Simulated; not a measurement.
# Cd2F2, HSE06 with spin-orbit coupling: a self-consistent calculation at fixed positions

Program: an electronic-structure code (development build), plane waves with its own PAW datasets. The cell is a known structure type with other elements put in, at an estimated volume. It was generated, and needn't be a real material.

## Input

Lengths are in Å, energies in eV and positions fractional. Keys for the starting density, mixing and convergence are left out.

```yaml
crystal:
  lattice:
    - [1.872895, 3.243943, 0.0]
    - [-1.872895, 3.243943, 0.0]
    - [0.0, 0.0, 5.99428]
  atoms:
    - { symbol: Cd, position: [0.3333, 0.3334, 0.0] }
    - { symbol: Cd, position: [0.6666, 0.6667, 0.5] }
    - { symbol: F, position: [0.3333, 0.3334, 0.3819] }
    - { symbol: F, position: [0.6666, 0.6667, 0.8819] }
kpoints:
  mp_grid: { grid: [3, 3, 2], shift: [0, 0, 0] }
magnetization:
  noncollinear: true
  spin_orbit: true
scf:
  occupations: { method: fermi_dirac }
hamiltonian:
  pseudopotentials: { kind: paw_fr }
  xc: hse06
basis:
  ecutwfc: 420
```

## Result

The hybrid ran on the mesh above. Its free energy and density were then corrected to a 6×6×3 mesh, by adding the change that a PBE run showed between the two meshes.

- Free energy: -18129.9475 eV per cell, -4532.4869 eV per atom (its zero depends on the PAW datasets)
- Valence electrons: 54
- k-points at the start of the run: 8
- Spin: spinor wavefunctions, with every site's spin moment under 0.01 μB

Electrons near each atom are the smooth valence density's integral over a sphere (radii in Å: Cd 1.40, F 0.96). The spheres may overlap, only waves up to 11 Å⁻¹ are summed, and the values aren't ionic charges.

| Atom | Electrons |
|---|---|
| Cd 1 | 18.59 |
| Cd 2 | 18.59 |
| F 3 | 6.73 |
| F 4 | 6.73 |

Long-wave Fourier components of the smooth valence density, as its integral over the cell times exp(-iG·r), in electrons:

| h k l | d, Å | Re | Im |
|---|---|---|---|
| 0 1 0 | 3.244 | -19.8 | 0.01 |
| 1 0 0 | 3.244 | -19.8 | -0.01 |
| 1 1 0 | 3.244 | -19.8 | 0.00 |
| 0 0 2 | 2.997 | 27.8 | 10.9 |
| 0 1 1 | 2.853 | -6.24 | -15.7 |
| 0 1 -1 | 2.853 | 6.23 | -15.7 |
| 1 0 1 | 2.853 | -6.23 | -15.7 |
| 1 0 -1 | 2.853 | 6.24 | -15.7 |
| 1 1 1 | 2.853 | 6.24 | 15.7 |
| 1 1 -1 | 2.853 | -6.24 | 15.7 |
| 0 1 2 | 2.201 | -10.8 | -4.37 |
| 0 1 -2 | 2.201 | -10.8 | 4.38 |
| 1 0 2 | 2.201 | -10.8 | -4.38 |
| 1 0 -2 | 2.201 | -10.8 | 4.37 |

This state isn't known to be the ground state.
